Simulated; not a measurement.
# ScSb, PBE0 with spin-orbit coupling: a self-consistent calculation at fixed positions

Program: an electronic-structure code (development build), plane waves with its own PAW datasets. The cell is a known structure type with other elements put in, then strained and with its atoms displaced. It was generated, and needn't be a real material.

## Input

Lengths are in Å, energies in eV and positions fractional. Keys for the starting density, mixing and convergence are left out.

```yaml
crystal:
  lattice:
    - [0.022094, 2.835139, 2.929729]
    - [2.908207, -0.008515, 2.960338]
    - [2.923285, 2.880827, -0.023594]
  atoms:
    - { symbol: Sc, position: [0.993824, 0.010228, 0.002178] }
    - { symbol: Sb, position: [0.497269, 0.494402, 0.490987] }
kpoints:
  mp_grid: { grid: [3, 3, 3], shift: [0, 0, 0] }
magnetization:
  noncollinear: true
  spin_orbit: true
scf:
  occupations: { method: fermi_dirac }
hamiltonian:
  pseudopotentials: { kind: paw_fr }
  xc: pbe0
basis:
  ecutwfc: 420
```

## Result

The hybrid ran on the mesh above. Its free energy and density were then corrected to a 5×5×5 mesh, by adding the change that a PBE run showed between the two meshes.

- Free energy: -8624.0603 eV per cell, -4312.0301 eV per atom (its zero depends on the PAW datasets)
- Valence electrons: 26
- k-points at the start of the run: 14
- Spin: spinor wavefunctions, with every site's spin moment under 0.01 μB

Electrons near each atom are the smooth valence density's integral over a sphere (radii in Å: Sc 1.40, Sb 1.40). The spheres may overlap, only waves up to 11 Å⁻¹ are summed, and the values aren't ionic charges.

| Atom | Electrons |
|---|---|
| Sc 1 | 9.44 |
| Sb 2 | 13.37 |

Long-wave Fourier components of the smooth valence density, as the integral over the cell of the density times exp(-iG·r), in electrons:

| h k l | d, Å | Re | Im |
|---|---|---|---|
| 0 0 1 | 3.390 | -2.96 | -0.66 |
| 0 1 0 | 3.365 | -2.97 | -0.79 |
| 1 1 1 | 3.353 | -2.90 | -1.34 |
| 1 0 0 | 3.319 | -2.94 | 0.10 |
| 1 1 0 | 2.956 | 14.9 | 0.30 |
| 0 1 1 | 2.905 | 14.7 | 0.32 |
| 1 0 1 | 2.862 | 14.4 | 0.77 |
| 0 1 -1 | 2.076 | 10.3 | -0.34 |
| 1 2 1 | 2.075 | 10.3 | 0.43 |
| 1 0 -1 | 2.069 | 10.3 | -0.02 |
| 1 1 2 | 2.052 | 10.1 | 0.77 |
| 2 1 1 | 2.037 | 10.1 | 0.76 |
| 1 -1 0 | 2.025 | 9.99 | 0.31 |
| 1 1 -1 | 1.785 | -1.55 | 0.00 |

This state isn't known to be the ground state.
